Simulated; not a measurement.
# P4Zn2Si2, a composed functional: a self-consistent calculation at fixed positions

Program: an electronic-structure code (development build), plane waves with its own PAW datasets. The cell is a known structure type with other elements put in, at an estimated volume. It was generated, and needn't be a real material.

## Input

Lengths are in Å, energies in eV and positions fractional. Keys for the starting density, mixing and convergence are left out.

```yaml
crystal:
  lattice:
    - [0.0, 5.668702, 0.0]
    - [5.668702, 0.0, 0.0]
    - [2.834351, 2.834351, -5.001359]
  atoms:
    - { symbol: P, position: [0.375, 0.395, 0.75] }
    - { symbol: P, position: [0.605, 0.125, 0.25] }
    - { symbol: P, position: [0.875, 0.855, 0.75] }
    - { symbol: P, position: [0.145, 0.625, 0.25] }
    - { symbol: Zn, position: [0.5, 0.5, 0.0] }
    - { symbol: Zn, position: [0.25, 0.75, 0.5] }
    - { symbol: Si, position: [0.0, 0.0, 0.0] }
    - { symbol: Si, position: [0.75, 0.25, 0.5] }
kpoints:
  mp_grid: { grid: [4, 4, 4], shift: [0.0, 0.0, 0.0] }
magnetization:
  spin_polarized: false
scf:
  occupations: { method: fermi_dirac }
  lower_state_search: "off"
hamiltonian:
  pseudopotentials: { kind: paw }
  xc:
    exchange: { pbe: { weight: 1.0, kappa: 0.625, mu: 0.1619 } }
    correlation: pbesol
basis:
  ecutwfc: 420
```

## Result

- Free energy: -10836.4943 eV per cell, -1354.5618 eV per atom (its zero depends on the PAW datasets)
- Energy extrapolated to zero smearing: -10836.4900 eV per cell
- Valence electrons: 52
- k-points at the start of the run: 13
- Spin: not polarised

Electrons near each atom are the smooth valence density's integral over a sphere (radii in Å: P 1.39, Zn 1.40, Si 1.40). The spheres may overlap, only waves up to 11 Å⁻¹ are summed, and the values aren't ionic charges.

| Atom | Electrons |
|---|---|
| P 1 | 4.62 |
| P 2 | 4.62 |
| P 3 | 4.62 |
| P 4 | 4.62 |
| Zn 5 | 11.74 |
| Zn 6 | 11.74 |
| Si 7 | 3.20 |
| Si 8 | 3.20 |

Long-wave Fourier components of the smooth valence density, as its integral over the cell times exp(-iG·r), in electrons:

| h k l | d, Å | Re | Im |
|---|---|---|---|
| 0 1 0 | 4.932 | -8.52 | 8.52 |
| 0 1 1 | 4.932 | -8.52 | -8.52 |
| 1 0 0 | 4.932 | -8.52 | -8.52 |
| 1 0 1 | 4.932 | -8.52 | 8.52 |
| 1 1 0 | 3.128 | 19.5 | 7.76 |
| 1 1 2 | 3.128 | 19.5 | -7.76 |
| 1 -1 1 | 3.128 | 19.5 | 7.76 |
| 1 -1 -1 | 3.128 | 19.5 | -7.76 |
| 0 1 2 | 2.874 | -7.12 | 7.12 |
| 0 1 -1 | 2.874 | -7.12 | -7.12 |
| 1 0 2 | 2.874 | -7.12 | -7.12 |
| 1 0 -1 | 2.874 | -7.12 | 7.12 |
| 0 2 1 | 2.834 | 11.8 | 0.00 |
| 2 0 1 | 2.834 | 11.8 | 0.00 |

This state isn't known to be the ground state.
